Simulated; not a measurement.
# In2Al6, r2SCAN: a self-consistent calculation at fixed positions

Program: an electronic-structure code (development build), plane waves with its own PAW datasets. The cell is a known structure type with other elements put in, at an estimated volume. It was generated, and needn't be a real material.

## Input

Lengths are in Å, energies in eV and positions fractional. Keys for the starting density, mixing and convergence are left out.

```yaml
crystal:
  lattice:
    - [6.237684, 0.0, 0.0]
    - [-3.118842, 5.401994, 0.0]
    - [0.0, 0.0, 5.013466]
  atoms:
    - { symbol: In, position: [0.3333, 0.6667, 0.25] }
    - { symbol: In, position: [0.6666, 0.3333, 0.75] }
    - { symbol: Al, position: [0.833, 0.666, 0.25] }
    - { symbol: Al, position: [0.167, 0.833, 0.75] }
    - { symbol: Al, position: [0.334, 0.167, 0.25] }
    - { symbol: Al, position: [0.167, 0.334, 0.75] }
    - { symbol: Al, position: [0.833, 0.167, 0.25] }
    - { symbol: Al, position: [0.666, 0.833, 0.75] }
kpoints:
  mp_grid: { grid: [4, 4, 4], shift: [0.0, 0.0, 0.0] }
magnetization:
  spin_polarized: false
scf:
  occupations: { method: cold, width: 0.0243 }
  lower_state_search: "off"
hamiltonian:
  pseudopotentials: { kind: paw }
  xc: r2scan
basis:
  ecutwfc: 500
```

## Result

- Free energy: -14463.6380 eV per cell, -1807.9548 eV per atom (its zero depends on the PAW datasets)
- Energy extrapolated to zero smearing: -14463.6377 eV per cell
- Valence electrons: 44
- k-points at the start of the run: 21
- Spin: not polarised

Electrons near each atom are the smooth valence density's integral over a sphere (radii in Å: In 1.40, Al 1.40). The spheres may overlap, only waves up to 11 Å⁻¹ are summed, and the values aren't ionic charges.

| Atom | Electrons |
|---|---|
| In 1 | 11.45 |
| In 2 | 11.45 |
| Al 3 | 1.81 |
| Al 4 | 1.81 |
| Al 5 | 1.81 |
| Al 6 | 1.81 |
| Al 7 | 1.81 |
| Al 8 | 1.81 |

Long-wave Fourier components of the smooth valence density, as its integral over the cell times exp(-iG·r), in electrons:

| h k l | d, Å | Re | Im |
|---|---|---|---|
| 0 1 0 | 5.402 | -8.92 | 0.00 |
| 1 0 0 | 5.402 | -8.92 | 0.00 |
| 1 -1 0 | 5.402 | -8.92 | 0.00 |
| 0 1 1 | 3.675 | 13.7 | 0.00 |
| 0 1 -1 | 3.675 | -13.7 | 0.00 |
| 1 0 1 | 3.675 | -13.7 | 0.00 |
| 1 0 -1 | 3.675 | 13.7 | 0.00 |
| 1 -1 1 | 3.675 | 13.7 | 0.00 |
| 1 -1 -1 | 3.675 | -13.7 | 0.00 |
| 1 1 0 | 3.119 | 14.6 | 0.00 |
| 1 -2 0 | 3.119 | 14.6 | 0.00 |
| 2 -1 0 | 3.119 | 14.6 | 0.01 |
| 0 2 0 | 2.701 | -7.43 | 0.00 |
| 2 0 0 | 2.701 | -7.42 | 0.00 |

This state isn't known to be the ground state.
